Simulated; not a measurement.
# LuAs, PBE: a self-consistent calculation at fixed positions

Program: an electronic-structure code (development build), plane waves with its own PAW datasets. The cell is a known structure type with other elements put in, then strained and with its atoms displaced. It was generated, and needn't be a real material.

## Input

Lengths are in Å, energies in eV and positions fractional. Keys for the starting density, mixing and convergence are left out.

```yaml
crystal:
  lattice:
    - [-0.115448, 2.652324, 2.788114]
    - [3.005311, -0.208795, 2.88146]
    - [2.770892, 2.511251, 0.025624]
  atoms:
    - { symbol: Lu, position: [0.966776, 0.017502, 0.99816] }
    - { symbol: As, position: [0.485908, 0.495113, 0.515893] }
kpoints:
  mp_grid: { grid: [5, 5, 6], shift: [0.0, 0.5, 0.0] }
magnetization:
  spin_polarized: false
scf:
  occupations: { method: fermi_dirac }
  lower_state_search: "off"
hamiltonian:
  pseudopotentials: { kind: paw }
  xc: pbe
basis:
  ecutwfc: 420
```

## Result

- Free energy: -19591.1362 eV per cell, -9795.5681 eV per atom (its zero depends on the PAW datasets)
- Energy extrapolated to zero smearing: -19591.1299 eV per cell
- Valence electrons: 40
- k-points at the start of the run: 76
- Spin: not polarised

Electrons near each atom are the smooth valence density's integral over a sphere (radii in Å: Lu 1.40, As 1.40). The spheres may overlap, only waves up to 11 Å⁻¹ are summed, and the values aren't ionic charges.

| Atom | Electrons |
|---|---|
| Lu 1 | 22.93 |
| As 2 | 14.35 |

Long-wave Fourier components of the smooth valence density, as its integral over the cell times exp(-iG·r), in electrons:

| h k l | d, Å | Re | Im |
|---|---|---|---|
| 0 1 0 | 3.449 | 7.32 | -2.38 |
| 1 0 0 | 3.305 | 6.96 | 2.81 |
| 1 1 1 | 3.122 | 7.06 | 1.74 |
| 0 0 1 | 3.093 | 7.20 | 1.24 |
| 0 1 1 | 2.926 | 26.8 | -2.36 |
| 1 1 0 | 2.820 | 26.1 | 2.78 |
| 1 0 1 | 2.671 | 24.8 | 3.35 |
| 1 -1 0 | 2.106 | 20.0 | 4.55 |
| 1 2 1 | 2.071 | 20.4 | 0.38 |
| 1 0 -1 | 1.992 | 19.3 | 3.78 |
| 0 1 -1 | 1.960 | 19.0 | -0.57 |
| 2 1 1 | 1.919 | 18.1 | 4.49 |
| 1 1 2 | 1.862 | 18.1 | 0.88 |
| 0 2 1 | 1.835 | 4.77 | -2.13 |

This state isn't known to be the ground state.
